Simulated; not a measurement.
# Sc10Bi6Br2Li2O4H8, a composed functional: a self-consistent calculation at fixed positions

Program: an electronic-structure code (development build), plane waves with its own PAW datasets. The cell is a stack of two films. It was generated, and needn't be a real material.

## Input

Lengths are in Å, energies in eV and positions fractional. Keys for the starting density, mixing and convergence are left out.

```yaml
crystal:
  lattice:
    - [6.217794, -0.080739, 0.01088]
    - [0.215849, 8.042644, -0.004796]
    - [0.020356, -0.00778, 12.36483]
  atoms:
    - { symbol: Sc, position: [0.776596, 0.137223, 0.351652] }
    - { symbol: Sc, position: [0.272598, 0.638123, 0.138606] }
    - { symbol: Sc, position: [0.773226, 0.638479, 0.137428] }
    - { symbol: Sc, position: [0.273218, 0.138293, 0.352323] }
    - { symbol: Bi, position: [0.027578, 0.244983, 0.567806] }
    - { symbol: Bi, position: [0.528828, 0.44277, 0.314643] }
    - { symbol: Bi, position: [0.022255, 0.831626, 0.312482] }
    - { symbol: Bi, position: [0.522332, 0.031708, 0.567804] }
    - { symbol: Bi, position: [0.024941, 0.333489, 0.175504] }
    - { symbol: Bi, position: [0.524828, 0.938032, 0.177434] }
    - { symbol: Sc, position: [0.026445, 0.878865, 0.565661] }
    - { symbol: Sc, position: [0.528659, 0.253717, 0.076636] }
    - { symbol: Sc, position: [0.027887, 0.017957, 0.079058] }
    - { symbol: Sc, position: [0.525759, 0.397486, 0.566499] }
    - { symbol: Sc, position: [0.027206, 0.516259, 0.412724] }
    - { symbol: Sc, position: [0.526295, 0.756239, 0.41373] }
    - { symbol: Br, position: [0.477885, 0.783138, 0.952689] }
    - { symbol: Br, position: [0.23941, 0.305994, 0.958327] }
    - { symbol: Li, position: [0.463683, 0.325309, 0.746238] }
    - { symbol: Li, position: [0.865459, 0.184434, 0.868515] }
    - { symbol: O, position: [0.993533, 0.934011, 0.891023] }
    - { symbol: O, position: [0.339215, 0.578181, 0.723317] }
    - { symbol: O, position: [0.609727, 0.086626, 0.777327] }
    - { symbol: O, position: [0.719103, 0.423338, 0.835079] }
    - { symbol: H, position: [0.140473, 0.951456, 0.892881] }
    - { symbol: H, position: [0.188916, 0.566901, 0.719912] }
    - { symbol: H, position: [0.577897, 0.011577, 0.838934] }
    - { symbol: H, position: [0.752274, 0.503485, 0.775544] }
    - { symbol: H, position: [0.681618, 0.011544, 0.723463] }
    - { symbol: H, position: [0.650258, 0.502037, 0.889799] }
    - { symbol: H, position: [0.982844, 0.845339, 0.835604] }
    - { symbol: H, position: [0.350848, 0.670639, 0.778176] }
kpoints:
  mp_grid: { grid: [3, 3, 2], shift: [0.0, 0.5, 0.5] }
magnetization:
  spin_polarized: false
scf:
  occupations: { method: fermi_dirac, width: 0.0347 }
  lower_state_search: "off"
hamiltonian:
  pseudopotentials: { kind: paw }
  xc: { exchange: { pbe: 0.23, b88: 0.77 }, correlation: pbesol }
basis:
  ecutwfc: 420
```

## Result

- Free energy: -104540.1505 eV per cell, -3266.8797 eV per atom (its zero depends on the PAW datasets)
- Energy extrapolated to zero smearing: -104540.0979 eV per cell
- Valence electrons: 252
- k-points at the start of the run: 9
- Spin: not polarised

Electrons near each atom are the smooth valence density's integral over a sphere (radii in Å: Sc 1.40, Bi 1.40, Br 1.40, Li 1.40, O 0.95, H 0.66). The spheres may overlap, only waves up to 11 Å⁻¹ are summed, and the values aren't ionic charges.

| Atom | Electrons |
|---|---|
| Sc 1 | 9.58 |
| Sc 2 | 9.56 |
| Sc 3 | 9.55 |
| Sc 4 | 9.57 |
| Bi 5 | 13.00 |
| Bi 6 | 13.10 |
| Bi 7 | 13.10 |
| Bi 8 | 13.04 |
| Bi 9 | 13.11 |
| Bi 10 | 13.11 |
| Sc 11 | 9.35 |
| Sc 12 | 9.64 |
| Sc 13 | 9.47 |
| Sc 14 | 9.45 |
| Sc 15 | 9.47 |
| Sc 16 | 9.46 |
| Br 17 | 6.12 |
| Br 18 | 6.24 |
| Li 19 | 2.89 |
| Li 20 | 2.77 |
| O 21 | 6.02 |
| O 22 | 5.98 |
| O 23 | 5.98 |
| O 24 | 5.94 |
| H 25 | 1.17 |
| H 26 | 1.12 |
| H 27 | 0.99 |
| H 28 | 0.96 |
| H 29 | 1.00 |
| H 30 | 0.93 |
| H 31 | 0.98 |
| H 32 | 0.94 |

Long-wave Fourier components of the smooth valence density, as its integral over the cell times exp(-iG·r), in electrons:

| h k l | d, Å | Re | Im |
|---|---|---|---|
| 0 0 1 | 12.365 | -17.7 | -50.1 |
| 0 1 0 | 8.045 | 12.0 | -18.1 |
| 0 1 -1 | 6.747 | -12.4 | 3.08 |
| 0 1 1 | 6.739 | 7.25 | 9.81 |
| 1 0 0 | 6.218 | -8.98 | 0.23 |
| 0 0 2 | 6.182 | -1.56 | -12.6 |
| 1 0 1 | 5.563 | -2.87 | -7.73 |
| 1 0 -1 | 5.547 | 2.93 | 8.44 |
| 1 1 0 | 4.953 | 11.9 | 5.14 |
| 0 1 -2 | 4.905 | 17.9 | -2.52 |
| 0 1 2 | 4.899 | 4.49 | -9.48 |
| 1 -1 0 | 4.887 | 2.96 | 3.67 |
| 1 1 1 | 4.601 | -5.86 | 6.81 |
| 1 1 -1 | 4.595 | 9.50 | -15.2 |

This state isn't known to be the ground state.
